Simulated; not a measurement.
# Ge2Cd2As4, r2SCAN: a self-consistent calculation at fixed positions

Program: an electronic-structure code (development build), plane waves with its own PAW datasets. The cell is a known structure type with other elements put in, then strained and with its atoms displaced. It was generated, and needn't be a real material.

## Input

Lengths are in Å, energies in eV and positions fractional. Keys for the starting density, mixing and convergence are left out.

```yaml
crystal:
  lattice:
    - [-0.012544, 5.735423, -0.075718]
    - [5.752825, -0.012544, -0.02116]
    - [2.88999, 2.932466, -5.417476]
  atoms:
    - { symbol: Ge, position: [0.497795, 0.499707, 0.019992] }
    - { symbol: Ge, position: [0.228341, 0.731662, 0.503156] }
    - { symbol: Cd, position: [0.98382, 0.971321, 0.000131] }
    - { symbol: Cd, position: [0.76561, 0.259696, 0.472577] }
    - { symbol: As, position: [0.355335, 0.412236, 0.764208] }
    - { symbol: As, position: [0.589924, 0.125428, 0.25475] }
    - { symbol: As, position: [0.868679, 0.826608, 0.745535] }
    - { symbol: As, position: [0.168366, 0.638518, 0.249545] }
kpoints:
  mp_grid: { grid: [4, 4, 4], shift: [0.5, 0.5, 0.0] }
magnetization:
  spin_polarized: false
scf:
  occupations: { method: fermi_dirac }
  lower_state_search: "off"
hamiltonian:
  pseudopotentials: { kind: paw }
  xc: r2scan
basis:
  ecutwfc: 500
```

## Result

- Free energy: -44600.1269 eV per cell, -5575.0159 eV per atom (its zero depends on the PAW datasets)
- Energy extrapolated to zero smearing: -44600.1268 eV per cell
- Valence electrons: 128
- k-points at the start of the run: 32
- Spin: not polarised

Electrons near each atom are the smooth valence density's integral over a sphere (radii in Å: Ge 1.40, Cd 1.40, As 1.40). The spheres may overlap, only waves up to 11 Å⁻¹ are summed, and the values aren't ionic charges.

| Atom | Electrons |
|---|---|
| Ge 1 | 13.43 |
| Ge 2 | 13.51 |
| Cd 3 | 18.90 |
| Cd 4 | 18.89 |
| As 5 | 14.25 |
| As 6 | 14.37 |
| As 7 | 14.51 |
| As 8 | 14.59 |

Long-wave Fourier components of the smooth valence density, as its integral over the cell times exp(-iG·r), in electrons:

| h k l | d, Å | Re | Im |
|---|---|---|---|
| 0 0 1 | 5.367 | 0.60 | -4.25 |
| 1 0 1 | 5.114 | 0.80 | 1.82 |
| 0 1 1 | 5.086 | -1.17 | 3.27 |
| 0 1 0 | 5.055 | -1.73 | 3.15 |
| 1 0 0 | 5.003 | 4.61 | 1.74 |
| 1 -1 0 | 4.070 | -0.70 | -0.11 |
| 1 1 1 | 4.052 | -0.31 | -3.43 |
| 1 1 2 | 3.272 | 46.4 | -34.4 |
| 1 -1 1 | 3.264 | 47.9 | 41.3 |
| 1 -1 -1 | 3.222 | 49.9 | -42.6 |
| 1 1 0 | 3.197 | 46.0 | 44.8 |
| 1 0 2 | 3.072 | 6.08 | 9.11 |
| 0 1 2 | 3.049 | 12.2 | -4.32 |
| 0 1 -1 | 3.028 | 10.2 | 8.84 |

This state isn't known to be the ground state.
